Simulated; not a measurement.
# LaMg, r2SCAN: a self-consistent calculation at fixed positions

Program: an electronic-structure code (development build), plane waves with its own PAW datasets. The cell is strained, with displaced atoms. It was generated, and needn't be a real material.

## Input

Lengths are in Å, energies in eV and positions fractional. Keys for the starting density, mixing and convergence are left out.

```yaml
crystal:
  lattice:
    - [4.097165, 0.000367, -0.005935]
    - [0.000367, 3.995289, -0.005283]
    - [-0.005935, -0.005283, 3.984909]
  atoms:
    - { symbol: La, position: [0.990012, 0.950007, 0.023525] }
    - { symbol: Mg, position: [0.477028, 0.534669, 0.550973] }
kpoints:
  mp_grid: { grid: [5, 5, 5], shift: [0.5, 0.5, 0.0] }
magnetization:
  spin_polarized: false
scf:
  occupations: { method: fermi_dirac, width: 0.0131 }
  lower_state_search: "off"
hamiltonian:
  pseudopotentials: { kind: paw }
  xc: r2scan
basis:
  ecutwfc: 500
```

## Result

- Free energy: -8191.1351 eV per cell, -4095.5675 eV per atom (its zero depends on the PAW datasets)
- Energy extrapolated to zero smearing: -8191.1337 eV per cell
- Valence electrons: 21
- k-points at the start of the run: 63
- Spin: not polarised

Electrons near each atom are the smooth valence density's integral over a sphere (radii in Å: La 1.40, Mg 1.40). The spheres may overlap, only waves up to 11 Å⁻¹ are summed, and the values aren't ionic charges.

| Atom | Electrons |
|---|---|
| La 1 | 8.17 |
| Mg 2 | 8.87 |

Long-wave Fourier components of the smooth valence density, as its integral over the cell times exp(-iG·r), in electrons:

| h k l | d, Å | Re | Im |
|---|---|---|---|
| 1 0 0 | 4.097 | -1.95 | -0.79 |
| 0 1 0 | 3.995 | -2.22 | 3.56 |
| 0 0 1 | 3.985 | -1.79 | 1.66 |
| 1 0 -1 | 2.861 | 9.66 | 3.85 |
| 1 1 0 | 2.861 | 10.2 | 0.80 |
| 1 -1 0 | 2.860 | 9.91 | 1.57 |
| 1 0 1 | 2.852 | 10.3 | -1.51 |
| 0 1 -1 | 2.825 | 9.98 | 2.26 |
| 0 1 1 | 2.818 | 9.33 | -2.95 |
| 1 1 -1 | 2.328 | -3.98 | -0.34 |
| 1 -1 -1 | 2.324 | -2.47 | -4.15 |
| 1 -1 1 | 2.323 | -4.03 | -1.17 |
| 1 1 1 | 2.320 | -3.44 | 2.90 |
| 2 0 0 | 2.049 | 7.22 | 1.87 |

This state isn't known to be the ground state.
